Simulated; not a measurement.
# YSn3, a composed functional: a self-consistent calculation at fixed positions

Program: an electronic-structure code (development build), plane waves with its own PAW datasets. The cell is a known structure type with other elements put in, at an estimated volume. It was generated, and needn't be a real material.

## Input

Lengths are in Å, energies in eV and positions fractional. Keys for the starting density, mixing and convergence are left out.

```yaml
crystal:
  lattice:
    - [4.693927, 0.0, 0.0]
    - [0.0, 4.693927, 0.0]
    - [0.0, 0.0, 4.693927]
  atoms:
    - { symbol: "Y", position: [0.0, 0.0, 0.0] }
    - { symbol: Sn, position: [0.0, 0.5, 0.5] }
    - { symbol: Sn, position: [0.5, 0.0, 0.5] }
    - { symbol: Sn, position: [0.5, 0.5, 0.0] }
kpoints:
  mp_grid: { grid: [4, 4, 4], shift: [0.5, 0.5, 0.5] }
magnetization:
  spin_polarized: false
scf:
  occupations: { method: fermi_dirac }
  lower_state_search: "off"
hamiltonian:
  pseudopotentials: { kind: paw }
  xc: { exchange: r2scan, correlation: pbesol }
basis:
  ecutwfc: 500
```

## Result

- Free energy: -22011.2190 eV per cell, -5502.8047 eV per atom (its zero depends on the PAW datasets)
- Energy extrapolated to zero smearing: -22011.1708 eV per cell
- Valence electrons: 53
- k-points at the start of the run: 4
- Spin: not polarised

Electrons near each atom are the smooth valence density's integral over a sphere (radii in Å: Y 1.40, Sn 1.40). The spheres may overlap, only waves up to 11 Å⁻¹ are summed, and the values aren't ionic charges.

| Atom | Electrons |
|---|---|
| Y 1 | 8.81 |
| Sn 2 | 12.24 |
| Sn 3 | 12.24 |
| Sn 4 | 12.24 |

Long-wave Fourier components of the smooth valence density, as its integral over the cell times exp(-iG·r), in electrons:

| h k l | d, Å | Re | Im |
|---|---|---|---|
| 0 0 1 | 4.694 | -3.20 | 0.00 |
| 0 1 0 | 4.694 | -3.20 | 0.00 |
| 1 0 0 | 4.694 | -3.20 | 0.00 |
| 0 1 1 | 3.319 | -3.15 | 0.00 |
| 0 1 -1 | 3.319 | -3.15 | 0.00 |
| 1 0 1 | 3.319 | -3.15 | 0.00 |
| 1 0 -1 | 3.319 | -3.15 | 0.00 |
| 1 1 0 | 3.319 | -3.15 | 0.00 |
| 1 -1 0 | 3.319 | -3.15 | 0.00 |
| 1 1 1 | 2.710 | 26.8 | 0.00 |
| 1 1 -1 | 2.710 | 26.8 | 0.00 |
| 1 -1 1 | 2.710 | 26.8 | 0.00 |
| 1 -1 -1 | 2.710 | 26.8 | 0.00 |
| 0 0 2 | 2.347 | 22.7 | 0.00 |

This state isn't known to be the ground state.
